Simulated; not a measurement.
# O6Sr4Cu2, PBE +U: a self-consistent calculation at fixed positions

Program: an electronic-structure code (development build), plane waves with its own PAW datasets. The cell matches entry 1530992 of the Crystallography Open Database, at 1.040 times its volume per atom.

## Input

Lengths are in Å, energies in eV and positions fractional. Keys for the starting density, mixing and convergence are left out.

```yaml
crystal:
  lattice:
    - [-6.44085764, 1.98341927, 1.77438504]
    - [12.88171529, -3.96683854, 3.54877008]
    - [6.44085764, 1.98341927, -1.77438504]
  atoms:
    - { symbol: O, position: [0.0, 0.0, 0.0] }
    - { symbol: O, position: [0.0, 0.5, 0.0] }
    - { symbol: Sr, position: [0.5, 0.17605, 0.8521] }
    - { symbol: Sr, position: [0.5, 0.67605, 0.8521] }
    - { symbol: Sr, position: [0.5, 0.32395, 0.1479] }
    - { symbol: Sr, position: [0.5, 0.82395, 0.1479] }
    - { symbol: Cu, position: [0.5, 0.0, 0.5] }
    - { symbol: Cu, position: [0.5, 0.5, 0.5] }
    - { symbol: O, position: [0.5, 0.07735, 0.6547] }
    - { symbol: O, position: [0.5, 0.57735, 0.6547] }
    - { symbol: O, position: [0.5, 0.42265, 0.3453] }
    - { symbol: O, position: [0.5, 0.92265, 0.3453] }
kpoints:
  mp_grid: { grid: [7, 3, 5], shift: [0.5, 0.5, 0.0] }
magnetization:
  spin_polarized: false
scf:
  occupations: { method: gaussian, width: 0.2526 }
hamiltonian:
  pseudopotentials: { kind: paw }
  xc: pbe
  hubbard: { projectors: atomic, sites: [{ species: Cu, l: d, u_eff: 2.33 }] }
basis:
  ecutwfc: 420
```

## Result

- Free energy: -30841.1279 eV per cell, -2570.0940 eV per atom (its zero depends on the PAW datasets)
- Energy extrapolated to zero smearing: -30841.1040 eV per cell
- Valence electrons: 114
- k-points at the start of the run: 53
- Spin: not polarised

Electrons near each atom are the smooth valence density's integral over a sphere (radii in Å: O 0.95, Sr 1.40, Cu 1.40). The spheres may overlap, only waves up to 11 Å⁻¹ are summed, and the values aren't ionic charges.

| Atom | Electrons |
|---|---|
| O 1 | 5.64 |
| O 2 | 5.64 |
| Sr 3 | 8.12 |
| Sr 4 | 8.12 |
| Sr 5 | 8.12 |
| Sr 6 | 8.12 |
| Cu 7 | 18.95 |
| Cu 8 | 18.95 |
| O 9 | 5.61 |
| O 10 | 5.61 |
| O 11 | 5.61 |
| O 12 | 5.61 |

Eigenvalues of the Hubbard occupation matrices (for one spin):

- Cu 7 3d: 0.84 0.97 1.00 1.00 1.00
- Cu 8 3d: 0.84 0.97 1.00 1.00 1.00

Long-wave Fourier components of the smooth valence density, as its integral over the cell times exp(-iG·r), in electrons:

| h k l | d, Å | Re | Im |
|---|---|---|---|
| 1 -2 -1 | 6.441 | 29.3 | 0.00 |
| 0 0 1 | 3.791 | -18.7 | 0.00 |
| 1 -2 0 | 3.791 | -18.7 | 0.00 |
| 0 2 0 | 3.421 | 38.5 | 0.00 |
| 1 0 -1 | 3.421 | 38.5 | 0.00 |
| 2 -4 -2 | 3.220 | 8.11 | 0.00 |
| 1 -2 -2 | 2.914 | -19.1 | 0.00 |
| 2 -4 -1 | 2.914 | -19.1 | 0.00 |
| 1 -4 -1 | 2.736 | 35.2 | 0.00 |
| 2 -2 -2 | 2.736 | 35.2 | 0.00 |
| 0 2 -1 | 2.645 | -51.4 | 0.00 |
| 1 0 0 | 2.645 | -51.4 | 0.00 |
| 0 2 1 | 2.447 | -8.76 | 0.00 |
| 1 -4 0 | 2.447 | -8.76 | 0.00 |

This state isn't known to be the ground state.
